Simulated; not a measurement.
# Fe2Si2O6, r2SCAN: a self-consistent calculation at fixed positions

Program: an electronic-structure code (development build), plane waves with its own PAW datasets. The cell is strained, with displaced atoms. It was generated, and needn't be a real material.

## Input

Lengths are in Å, energies in eV and positions fractional. Keys for the starting density, mixing and convergence are left out.

```yaml
crystal:
  lattice:
    - [-0.069957, 5.520652, 0.127511]
    - [5.027622, -2.824702, -0.093596]
    - [0.014769, -0.058076, -2.655567]
  atoms:
    - { symbol: Fe, position: [0.527452, 0.517668, 0.976525] }
    - { symbol: Fe, position: [0.014286, 0.505535, 0.998983] }
    - { symbol: Si, position: [0.032133, 0.002487, 0.043882] }
    - { symbol: Si, position: [0.450292, 0.989079, 0.512246] }
    - { symbol: O, position: [0.709725, 0.034451, 0.01429] }
    - { symbol: O, position: [0.284223, 0.021409, 0.004416] }
    - { symbol: O, position: [0.319901, 0.698553, 0.433547] }
    - { symbol: O, position: [0.660428, 0.333497, 0.468773] }
    - { symbol: O, position: [0.091922, 0.197397, 0.472665] }
    - { symbol: O, position: [0.871798, 0.762055, 0.472283] }
kpoints:
  mp_grid: { grid: [4, 4, 7], shift: [0.5, 0.5, 0.5] }
magnetization:
  spin_polarized: false
scf:
  occupations: { method: fermi_dirac }
  lower_state_search: "off"
hamiltonian:
  pseudopotentials: { kind: paw }
  xc: r2scan
basis:
  ecutwfc: 500
```

## Result

- Free energy: -13652.7867 eV per cell, -1365.2787 eV per atom (its zero depends on the PAW datasets)
- Energy extrapolated to zero smearing: -13652.7211 eV per cell
- Valence electrons: 76
- k-points at the start of the run: 56
- Spin: not polarised

Electrons near each atom are the smooth valence density's integral over a sphere (radii in Å: Fe 1.40, Si 1.40, O 0.95). The spheres may overlap, only waves up to 11 Å⁻¹ are summed, and the values aren't ionic charges.

| Atom | Electrons |
|---|---|
| Fe 1 | 15.71 |
| Fe 2 | 15.94 |
| Si 3 | 9.60 |
| Si 4 | 8.35 |
| O 5 | 5.97 |
| O 6 | 6.48 |
| O 7 | 6.10 |
| O 8 | 5.88 |
| O 9 | 6.11 |
| O 10 | 5.99 |

Long-wave Fourier components of the smooth valence density, as the integral over the cell of the density times exp(-iG·r), in electrons:

| h k l | d, Å | Re | Im |
|---|---|---|---|
| 0 1 0 | 4.991 | -14.5 | 0.93 |
| 1 -1 0 | 4.880 | -0.82 | -2.67 |
| 1 0 0 | 4.777 | 0.85 | 0.67 |
| 1 -2 0 | 2.881 | 1.78 | 0.91 |
| 1 1 0 | 2.818 | 2.71 | -3.22 |
| 2 -1 0 | 2.758 | -10.7 | 5.29 |
| 0 0 1 | 2.653 | 13.3 | -3.04 |
| 0 2 0 | 2.496 | 16.4 | -6.42 |
| 2 -2 0 | 2.440 | 14.4 | -5.66 |
| 2 0 0 | 2.388 | 10.3 | -5.60 |
| 1 -1 -1 | 2.376 | -3.62 | -1.41 |
| 1 0 -1 | 2.353 | -2.40 | 1.48 |
| 0 1 1 | 2.353 | -9.90 | -1.66 |
| 0 1 -1 | 2.333 | -11.1 | 1.27 |

This state isn't known to be the ground state. Spin polarisation was switched off, and a magnetic state may lie much lower.
